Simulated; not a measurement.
# S4Tm2Ti2, PBE: a self-consistent calculation at fixed positions

Program: an electronic-structure code (development build), plane waves with its own PAW datasets. The cell is a known structure type with other elements put in, at an estimated volume. It was generated, and needn't be a real material.

## Input

Lengths are in Å, energies in eV and positions fractional. Keys for the starting density, mixing and convergence are left out.

```yaml
crystal:
  lattice:
    - [1.77492252, 3.07425446, 0.0]
    - [-1.77492252, 3.07425446, 0.0]
    - [0.0, 0.0, 13.74751984]
  atoms:
    - { symbol: S, position: [0.3333, 0.3334, 0.128] }
    - { symbol: S, position: [0.6666, 0.6667, 0.628] }
    - { symbol: S, position: [0.3333, 0.3334, 0.372] }
    - { symbol: S, position: [0.6667, 0.6667, 0.872] }
    - { symbol: Tm, position: [0.0, 0.0, 0.0] }
    - { symbol: Tm, position: [0.0, 0.0, 0.5] }
    - { symbol: Ti, position: [0.0, 0.0, 0.25] }
    - { symbol: Ti, position: [0.0, 0.0, 0.75] }
kpoints:
  mp_grid: { grid: [6, 6, 2], shift: [0.0, 0.0, 0.5] }
magnetization:
  spin_polarized: true
scf:
  occupations: { method: methfessel_paxton, width: 0.018 }
hamiltonian:
  pseudopotentials: { kind: paw }
  xc: pbe
basis:
  ecutwfc: 420
```

## Result

- Free energy: -34442.8443 eV per cell, -4305.3555 eV per atom (its zero depends on the PAW datasets)
- Energy extrapolated to zero smearing: -34442.8444 eV per cell
- Valence electrons: 94
- k-points at the start of the run: 36 (the crystal's symmetry wasn't imposed)
- Spin: collinear
- Total spin moment of the cell: about 1.8 μB

Electrons near each atom are the smooth valence density's integral over a sphere (radii in Å: S 1.32, Tm 1.40, Ti 1.40). The spheres may overlap, only waves up to 11 Å⁻¹ are summed, and the values aren't ionic charges. The spin moments are the program's own, from other spheres that don't overlap.

| Atom | Electrons | Spin moment, μB |
|---|---|---|
| S 1 | 5.47 | 0.00 |
| S 2 | 5.47 | 0.00 |
| S 3 | 5.47 | 0.00 |
| S 4 | 5.47 | 0.00 |
| Tm 5 | 21.09 | 1.23 |
| Tm 6 | 21.09 | 1.23 |
| Ti 7 | 10.70 | -0.14 |
| Ti 8 | 10.70 | -0.14 |

Long-wave Fourier components of the smooth valence density, as its integral over the cell times exp(-iG·r), in electrons:

| h k l | d, Å | Re | Im |
|---|---|---|---|
| 0 0 2 | 6.874 | 19.8 | 0.00 |
| 0 0 4 | 3.437 | 36.9 | 0.00 |
| 0 1 0 | 3.074 | 41.3 | 0.00 |
| 1 0 0 | 3.074 | 41.3 | 0.00 |
| 1 1 0 | 3.074 | 41.3 | 0.00 |
| 0 1 1 | 3.000 | -6.53 | 0.00 |
| 0 1 -1 | 3.000 | 6.53 | 0.00 |
| 1 0 1 | 3.000 | -6.53 | 0.00 |
| 1 0 -1 | 3.000 | 6.53 | 0.00 |
| 1 1 1 | 3.000 | 6.53 | 0.00 |
| 1 1 -1 | 3.000 | -6.53 | 0.00 |
| 0 1 2 | 2.806 | 16.8 | 0.00 |
| 0 1 -2 | 2.806 | 16.8 | 0.00 |
| 1 0 2 | 2.806 | 16.8 | 0.00 |

This state isn't known to be the ground state. An open f shell has many self-consistent states, and a run often ends in a higher one.
